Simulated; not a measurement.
# PtCoF6Si3Sn2K2, PBE: a self-consistent calculation at fixed positions

Program: an electronic-structure code (development build), plane waves with its own PAW datasets. The cell is a stack of two films. It was generated, and needn't be a real material.

## Input

Lengths are in Å, energies in eV and positions fractional. Keys for the starting density, mixing and convergence are left out.

```yaml
crystal:
  lattice:
    - [5.631073, -0.004741, -0.000932]
    - [2.765946, -4.906505, 0.001215]
    - [-0.001703, -0.003506, 10.264274]
  atoms:
    - { symbol: Pt, position: [0.796828, 0.959824, 0.223784] }
    - { symbol: Co, position: [0.131199, 0.275698, 0.039251] }
    - { symbol: F, position: [0.824133, 0.246694, 0.131864] }
    - { symbol: F, position: [0.069597, 0.62917, 0.136765] }
    - { symbol: F, position: [0.492271, 0.990343, 0.138794] }
    - { symbol: F, position: [0.743034, 0.683717, 0.314739] }
    - { symbol: F, position: [0.522417, 0.269621, 0.311953] }
    - { symbol: F, position: [0.101293, 0.916146, 0.317601] }
    - { symbol: Si, position: [0.975947, 0.162411, 0.605822] }
    - { symbol: Si, position: [0.463196, 0.677107, 0.611144] }
    - { symbol: Si, position: [0.132525, 0.831612, 0.922251] }
    - { symbol: Sn, position: [0.304388, 0.96822, 0.752498] }
    - { symbol: Sn, position: [0.658261, 0.334309, 0.464845] }
    - { symbol: K, position: [0.979772, 0.653817, 0.604851] }
    - { symbol: K, position: [0.64056, 0.330596, 0.91866] }
kpoints:
  mp_grid: { grid: [4, 4, 2], shift: [0.0, 0.0, 0.0] }
magnetization:
  spin_polarized: true
scf:
  occupations: { method: fermi_dirac }
hamiltonian:
  pseudopotentials: { kind: paw }
  xc: pbe
basis:
  ecutwfc: 420
```

## Result

- Free energy: -39512.3887 eV per cell, -2634.1592 eV per atom (its zero depends on the PAW datasets)
- Energy extrapolated to zero smearing: -39512.2850 eV per cell
- Valence electrons: 135
- k-points at the start of the run: 20
- Spin: collinear
- Total spin moment of the cell: about 2.1 μB

Electrons near each atom are the smooth valence density's integral over a sphere (radii in Å: Pt 1.40, Co 1.39, F 0.96, Si 1.40, Sn 1.40, K 1.40). The spheres may overlap, only waves up to 11 Å⁻¹ are summed, and the values aren't ionic charges. The spin moments are the program's own, from other spheres that don't overlap.

| Atom | Electrons | Spin moment, μB |
|---|---|---|
| Pt 1 | 17.97 | -0.01 |
| Co 2 | 16.12 | 1.90 |
| F 3 | 6.76 | 0.03 |
| F 4 | 6.72 | 0.01 |
| F 5 | 6.78 | 0.02 |
| F 6 | 6.69 | 0.00 |
| F 7 | 6.86 | 0.00 |
| F 8 | 6.73 | 0.00 |
| Si 9 | 3.91 | 0.00 |
| Si 10 | 4.03 | 0.00 |
| Si 11 | 3.21 | -0.01 |
| Sn 12 | 13.04 | 0.00 |
| Sn 13 | 12.97 | 0.00 |
| K 14 | 8.04 | 0.00 |
| K 15 | 7.99 | 0.01 |

Long-wave Fourier components of the smooth valence density, as its integral over the cell times exp(-iG·r), in electrons:

| h k l | d, Å | Re | Im |
|---|---|---|---|
| 0 0 1 | 10.264 | 9.74 | -29.5 |
| 0 0 2 | 5.132 | -9.77 | -15.6 |
| 0 1 0 | 4.904 | 15.3 | -14.9 |
| 1 0 0 | 4.903 | 9.67 | 11.9 |
| 1 1 0 | 4.864 | 5.15 | 3.78 |
| 0 1 1 | 4.426 | 2.70 | -22.1 |
| 1 0 -1 | 4.425 | -15.1 | -7.75 |
| 0 1 -1 | 4.424 | 10.7 | -6.51 |
| 1 0 1 | 4.423 | 35.2 | -20.2 |
| 1 1 1 | 4.396 | 9.24 | -3.04 |
| 1 1 -1 | 4.395 | -40.2 | -7.19 |
| 0 1 2 | 3.547 | -27.2 | -29.5 |
| 1 0 -2 | 3.546 | 10.5 | 13.7 |
| 0 1 -2 | 3.544 | -32.1 | -22.8 |

This state isn't known to be the ground state.
